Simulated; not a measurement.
# Nd2VF6Mo, PBE: a self-consistent calculation at fixed positions

Program: an electronic-structure code (development build), plane waves with its own PAW datasets. The cell is disordered. It was generated, and needn't be a real material.

## Input

Lengths are in Å, energies in eV and positions fractional. Keys for the starting density, mixing and convergence are left out.

```yaml
crystal:
  lattice:
    - [5.201994, -0.055827, -0.757517]
    - [0.596834, 5.919653, -0.406881]
    - [-1.137132, 0.26143, 4.685492]
  atoms:
    - { symbol: Nd, position: [0.525411, 0.309081, 0.914357] }
    - { symbol: Nd, position: [0.023226, 0.632542, 0.38712] }
    - { symbol: V, position: [0.517675, 0.962009, 0.371681] }
    - { symbol: F, position: [0.158287, 0.08278, 0.571389] }
    - { symbol: F, position: [0.118743, 0.200232, 0.263999] }
    - { symbol: F, position: [0.53188, 0.595211, 0.306465] }
    - { symbol: F, position: [0.391951, 0.914223, 0.806761] }
    - { symbol: F, position: [0.697761, 0.648902, 0.751475] }
    - { symbol: F, position: [0.350781, 0.706755, 0.989106] }
    - { symbol: Mo, position: [0.994023, 0.960095, 0.890078] }
kpoints:
  mp_grid: { grid: [4, 3, 4], shift: [0.0, 0.0, 0.0] }
magnetization:
  spin_polarized: false
scf:
  occupations: { method: fermi_dirac }
  lower_state_search: "off"
hamiltonian:
  pseudopotentials: { kind: paw }
  xc: pbe
basis:
  ecutwfc: 420
```

## Result

- Free energy: -27363.0548 eV per cell, -2736.3055 eV per atom (its zero depends on the PAW datasets)
- Energy extrapolated to zero smearing: -27362.4447 eV per cell
- Valence electrons: 97
- k-points at the start of the run: 26
- Spin: not polarised

Electrons near each atom are the smooth valence density's integral over a sphere (radii in Å: Nd 1.40, V 1.40, F 0.96, Mo 1.40). The spheres may overlap, only waves up to 11 Å⁻¹ are summed, and the values aren't ionic charges.

| Atom | Electrons |
|---|---|
| Nd 1 | 11.60 |
| Nd 2 | 11.59 |
| V 3 | 11.93 |
| F 4 | 6.86 |
| F 5 | 6.76 |
| F 6 | 6.82 |
| F 7 | 6.86 |
| F 8 | 6.68 |
| F 9 | 6.88 |
| Mo 10 | 12.57 |

Long-wave Fourier components of the smooth valence density, as its integral over the cell times exp(-iG·r), in electrons:

| h k l | d, Å | Re | Im |
|---|---|---|---|
| 0 1 0 | 5.935 | 13.3 | 12.6 |
| 1 0 0 | 4.856 | -8.55 | -9.37 |
| 0 0 1 | 4.479 | 1.90 | 1.08 |
| 1 0 -1 | 4.151 | -2.75 | 0.97 |
| 1 1 0 | 3.939 | 1.37 | -12.0 |
| 1 -1 0 | 3.600 | 7.51 | -7.06 |
| 0 1 1 | 3.576 | -2.02 | 5.07 |
| 0 1 -1 | 3.574 | 0.41 | -9.02 |
| 1 1 -1 | 3.532 | 21.0 | -4.09 |
| 1 -1 -1 | 3.284 | -6.42 | -8.63 |
| 0 2 0 | 2.967 | 5.36 | -10.7 |
| 1 0 1 | 2.812 | -7.41 | -0.81 |
| 1 2 0 | 2.642 | -0.87 | -7.38 |
| 1 1 1 | 2.596 | 18.9 | 12.7 |

This state isn't known to be the ground state.
